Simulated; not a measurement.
# WSr2O6Ir, PBE: a self-consistent calculation at fixed positions

Program: an electronic-structure code (development build), plane waves with its own PAW datasets. The cell is a known structure type with other elements put in, then strained and with its atoms displaced. It was generated, and needn't be a real material.

## Input

Lengths are in Å, energies in eV and positions fractional. Keys for the starting density, mixing and convergence are left out.

```yaml
crystal:
  lattice:
    - [0.128141, 4.134198, 4.059887]
    - [4.201458, 0.066927, 4.121101]
    - [4.181735, 4.17569, 0.086649]
  atoms:
    - { symbol: W, position: [0.981381, 0.97197, 0.025772] }
    - { symbol: Sr, position: [0.20925, 0.307984, 0.197604] }
    - { symbol: Sr, position: [0.793985, 0.762518, 0.692146] }
    - { symbol: O, position: [0.752272, 0.26058, 0.237577] }
    - { symbol: O, position: [0.303685, 0.712897, 0.215525] }
    - { symbol: O, position: [0.259989, 0.739593, 0.712302] }
    - { symbol: O, position: [0.758742, 0.237486, 0.78401] }
    - { symbol: O, position: [0.241416, 0.265326, 0.711188] }
    - { symbol: O, position: [0.747394, 0.768147, 0.242281] }
    - { symbol: Ir, position: [0.476931, 0.493149, 0.458937] }
kpoints:
  mp_grid: { grid: [4, 4, 4], shift: [0.5, 0.0, 0.5] }
magnetization:
  spin_polarized: false
scf:
  occupations: { method: fermi_dirac }
  lower_state_search: "off"
hamiltonian:
  pseudopotentials: { kind: paw }
  xc: pbe
basis:
  ecutwfc: 420
```

## Result

- Free energy: -32814.7381 eV per cell, -3281.4738 eV per atom (its zero depends on the PAW datasets)
- Energy extrapolated to zero smearing: -32814.6425 eV per cell
- Valence electrons: 87
- k-points at the start of the run: 32
- Spin: not polarised

Electrons near each atom are the smooth valence density's integral over a sphere (radii in Å: W 1.40, Sr 1.40, O 0.95, Ir 1.40). The spheres may overlap, only waves up to 11 Å⁻¹ are summed, and the values aren't ionic charges.

| Atom | Electrons |
|---|---|
| W 1 | 13.03 |
| Sr 2 | 8.02 |
| Sr 3 | 8.01 |
| O 4 | 5.77 |
| O 5 | 5.89 |
| O 6 | 5.63 |
| O 7 | 5.67 |
| O 8 | 5.73 |
| O 9 | 5.81 |
| Ir 10 | 16.99 |

Long-wave Fourier components of the smooth valence density, as its integral over the cell times exp(-iG·r), in electrons:

| h k l | d, Å | Re | Im |
|---|---|---|---|
| 1 1 1 | 4.840 | -1.52 | -4.64 |
| 0 1 0 | 4.738 | -6.53 | 1.45 |
| 0 0 1 | 4.705 | -2.52 | -5.21 |
| 1 0 0 | 4.643 | -0.82 | -0.48 |
| 0 1 1 | 4.124 | 19.0 | 2.59 |
| 1 0 1 | 4.120 | 19.7 | 5.49 |
| 1 1 0 | 4.045 | 19.5 | 7.77 |
| 1 1 2 | 2.954 | 14.2 | 9.93 |
| 1 2 1 | 2.942 | 15.3 | 5.96 |
| 2 1 1 | 2.895 | 14.3 | 9.66 |
| 0 1 -1 | 2.879 | 14.7 | -4.95 |
| 1 -1 0 | 2.878 | 16.0 | 6.78 |
| 1 0 -1 | 2.837 | 14.4 | -0.96 |
| 1 2 2 | 2.527 | 6.51 | -3.65 |

This state isn't known to be the ground state.
